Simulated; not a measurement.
# Bi4S4Br4, r2SCAN: a self-consistent calculation at fixed positions

Program: an electronic-structure code (development build), plane waves with its own PAW datasets. The cell is strained, with displaced atoms. It was generated, and needn't be a real material.

## Input

Lengths are in Å, energies in eV and positions fractional. Keys for the starting density, mixing and convergence are left out.

```yaml
crystal:
  lattice:
    - [7.799598, -0.014673, 0.029885]
    - [-0.017747, 9.660556, -0.04064]
    - [0.014942, -0.016801, 3.964123]
  atoms:
    - { symbol: Bi, position: [0.135543, 0.141759, 0.275583] }
    - { symbol: Bi, position: [0.860254, 0.865562, 0.735804] }
    - { symbol: Bi, position: [0.640134, 0.360983, 0.240272] }
    - { symbol: Bi, position: [0.359187, 0.630822, 0.746274] }
    - { symbol: S, position: [0.789782, 0.047894, 0.258748] }
    - { symbol: S, position: [0.186256, 0.960023, 0.748475] }
    - { symbol: S, position: [0.299275, 0.450845, 0.24979] }
    - { symbol: S, position: [0.707205, 0.531451, 0.769596] }
    - { symbol: Br, position: [0.49401, 0.820787, 0.247353] }
    - { symbol: Br, position: [0.531997, 0.177514, 0.767576] }
    - { symbol: Br, position: [0.988682, 0.671575, 0.256933] }
    - { symbol: Br, position: [0.021643, 0.322275, 0.75472] }
kpoints:
  mp_grid: { grid: [3, 2, 5], shift: [0.5, 0.5, 0.0] }
magnetization:
  spin_polarized: false
scf:
  occupations: { method: cold, width: 0.2697 }
  lower_state_search: "off"
hamiltonian:
  pseudopotentials: { kind: paw }
  xc: r2scan
basis:
  ecutwfc: 500
```

## Result

- Free energy: -64444.1124 eV per cell, -5370.3427 eV per atom (its zero depends on the PAW datasets)
- Energy extrapolated to zero smearing: -64444.1124 eV per cell
- Valence electrons: 112
- k-points at the start of the run: 15
- Spin: not polarised

Electrons near each atom are the smooth valence density's integral over a sphere (radii in Å: Bi 1.40, S 1.32, Br 1.40). The spheres may overlap, only waves up to 11 Å⁻¹ are summed, and the values aren't ionic charges.

| Atom | Electrons |
|---|---|
| Bi 1 | 12.67 |
| Bi 2 | 12.64 |
| Bi 3 | 12.71 |
| Bi 4 | 12.62 |
| S 5 | 5.28 |
| S 6 | 5.32 |
| S 7 | 5.31 |
| S 8 | 5.33 |
| Br 9 | 6.12 |
| Br 10 | 6.18 |
| Br 11 | 6.12 |
| Br 12 | 6.17 |

Long-wave Fourier components of the smooth valence density, as its integral over the cell times exp(-iG·r), in electrons:

| h k l | d, Å | Re | Im |
|---|---|---|---|
| 0 1 0 | 9.660 | -0.73 | -1.82 |
| 1 0 0 | 7.799 | 0.76 | 1.13 |
| 1 -1 0 | 6.079 | 16.2 | 1.33 |
| 1 1 0 | 6.058 | 16.8 | 1.36 |
| 0 2 0 | 4.830 | -3.37 | 0.22 |
| 1 -2 0 | 4.113 | 21.7 | 0.48 |
| 1 2 0 | 4.100 | -21.7 | -0.40 |
| 0 0 1 | 3.964 | -1.39 | 0.06 |
| 2 0 0 | 3.900 | -2.82 | -2.60 |
| 0 1 -1 | 3.678 | 15.8 | -0.65 |
| 0 1 1 | 3.656 | -19.9 | -0.34 |
| 2 -1 0 | 3.621 | 29.2 | -1.90 |
| 2 1 0 | 3.612 | -27.9 | -0.81 |
| 1 0 1 | 3.545 | -2.30 | 1.93 |

This state isn't known to be the ground state.
